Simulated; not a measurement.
# Nb4Sn8, a composed functional: a self-consistent calculation at fixed positions

Program: an electronic-structure code (development build), plane waves with its own PAW datasets. The cell is a known structure type with other elements put in, then strained and with its atoms displaced. It was generated, and needn't be a real material.

## Input

Lengths are in Å, energies in eV and positions fractional. Keys for the starting density, mixing and convergence are left out.

```yaml
crystal:
  lattice:
    - [-0.051585, 5.719307, 0.076045]
    - [-0.045608, -2.730094, 9.186475]
    - [4.843266, 2.814737, 0.001531]
  atoms:
    - { symbol: Nb, position: [0.115785, 0.24248, 0.021931] }
    - { symbol: Nb, position: [0.889502, 0.752071, 0.972973] }
    - { symbol: Nb, position: [0.107928, 0.248975, 0.545373] }
    - { symbol: Nb, position: [0.378205, 0.752515, 0.481679] }
    - { symbol: Sn, position: [0.776601, 0.9973, 0.332482] }
    - { symbol: Sn, position: [0.141315, 0.999887, 0.680864] }
    - { symbol: Sn, position: [0.406871, 0.496211, 0.177403] }
    - { symbol: Sn, position: [0.076281, 0.459819, 0.831745] }
    - { symbol: Sn, position: [0.418204, 0.846537, 0.992774] }
    - { symbol: Sn, position: [0.600026, 0.182349, 0.981442] }
    - { symbol: Sn, position: [0.793861, 0.669892, 0.495659] }
    - { symbol: Sn, position: [0.659682, 0.370157, 0.520006] }
kpoints:
  mp_grid: { grid: [4, 2, 4], shift: [0.0, 0.0, 0.0] }
magnetization:
  spin_polarized: false
scf:
  occupations: { method: methfessel_paxton, width: 0.0683 }
  lower_state_search: "off"
hamiltonian:
  pseudopotentials: { kind: paw }
  xc: { exchange: r2scan, correlation: pbesol }
basis:
  ecutwfc: 500
```

## Result

- Free energy: -66662.4770 eV per cell, -5555.2064 eV per atom (its zero depends on the PAW datasets)
- Energy extrapolated to zero smearing: -66662.4772 eV per cell
- Valence electrons: 164
- k-points at the start of the run: 20
- Spin: not polarised

Electrons near each atom are the smooth valence density's integral over a sphere (radii in Å: Nb 1.40, Sn 1.40). The spheres may overlap, only waves up to 11 Å⁻¹ are summed, and the values aren't ionic charges.

| Atom | Electrons |
|---|---|
| Nb 1 | 11.61 |
| Nb 2 | 11.43 |
| Nb 3 | 11.74 |
| Nb 4 | 11.51 |
| Sn 5 | 12.41 |
| Sn 6 | 12.48 |
| Sn 7 | 12.38 |
| Sn 8 | 12.61 |
| Sn 9 | 12.31 |
| Sn 10 | 12.40 |
| Sn 11 | 12.43 |
| Sn 12 | 12.32 |

Long-wave Fourier components of the smooth valence density, as its integral over the cell times exp(-iG·r), in electrons:

| h k l | d, Å | Re | Im |
|---|---|---|---|
| 0 1 0 | 9.221 | -1.01 | -2.57 |
| 0 0 1 | 4.868 | 0.36 | 5.03 |
| 1 0 0 | 4.836 | 3.67 | -1.27 |
| 1 -1 0 | 4.761 | 8.36 | 10.7 |
| 1 0 1 | 4.747 | 9.61 | 9.12 |
| 1 -1 1 | 4.710 | 4.12 | -2.93 |
| 0 2 0 | 4.611 | -14.3 | 9.29 |
| 0 1 -1 | 4.332 | -1.42 | -5.27 |
| 0 1 1 | 4.279 | 8.58 | -3.36 |
| 1 1 0 | 3.925 | -3.23 | -7.58 |
| 1 1 1 | 3.857 | 2.29 | 6.64 |
| 1 -2 0 | 3.807 | -9.28 | 2.95 |
| 1 -2 1 | 3.799 | 2.70 | -5.76 |
| 0 2 -1 | 3.373 | -0.03 | 5.11 |

This state isn't known to be the ground state.
